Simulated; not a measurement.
# WC, r2SCAN: a self-consistent calculation at fixed positions

Program: an electronic-structure code (development build), plane waves with its own PAW datasets. The cell matches entry 2100645 of the Crystallography Open Database, at 1.017 times its volume per atom.

## Input

Lengths are in Å, energies in eV and positions fractional. Keys for the starting density, mixing and convergence are left out.

```yaml
crystal:
  lattice:
    - [2.90981867, 0.0, 0.0]
    - [-1.45490934, 2.519979, 0.0]
    - [0.0, 0.0, 2.84756742]
  atoms:
    - { symbol: W, position: [0.0, 0.0, 0.0] }
    - { symbol: C, position: [0.6667, 0.3333, 0.5] }
kpoints:
  mp_grid: { grid: [7, 7, 6], shift: [0.0, 0.0, 0.5] }
magnetization:
  spin_polarized: false
scf:
  occupations: { method: fermi_dirac }
  lower_state_search: "off"
hamiltonian:
  pseudopotentials: { kind: paw }
  xc: r2scan
basis:
  ecutwfc: 500
```

## Result

- Free energy: -10649.3300 eV per cell, -5324.6650 eV per atom (its zero depends on the PAW datasets)
- Energy extrapolated to zero smearing: -10649.3257 eV per cell
- Valence electrons: 18
- k-points at the start of the run: 48
- Spin: not polarised

Electrons near each atom are the smooth valence density's integral over a sphere (radii in Å: W 1.40, C 1.06). The spheres may overlap, only waves up to 11 Å⁻¹ are summed, and the values aren't ionic charges.

| Atom | Electrons |
|---|---|
| W 1 | 12.95 |
| C 2 | 4.10 |

Long-wave Fourier components of the smooth valence density, as its integral over the cell times exp(-iG·r), in electrons:

| h k l | d, Å | Re | Im |
|---|---|---|---|
| 0 0 1 | 2.848 | 4.64 | 0.00 |
| 0 1 0 | 2.520 | 4.86 | -1.63 |
| 1 0 0 | 2.520 | 4.86 | 1.63 |
| 1 -1 0 | 2.520 | 4.86 | -1.63 |
| 0 1 1 | 1.887 | 3.94 | 0.93 |
| 0 1 -1 | 1.887 | 3.94 | 0.93 |
| 1 0 1 | 1.887 | 3.94 | -0.93 |
| 1 0 -1 | 1.887 | 3.94 | -0.93 |
| 1 -1 1 | 1.887 | 3.94 | 0.93 |
| 1 -1 -1 | 1.887 | 3.94 | 0.93 |
| 1 1 0 | 1.455 | 2.06 | 0.00 |
| 1 -2 0 | 1.455 | 2.06 | 0.00 |
| 2 -1 0 | 1.455 | 2.06 | 0.00 |
| 0 0 2 | 1.424 | 1.89 | 0.00 |

This state isn't known to be the ground state.
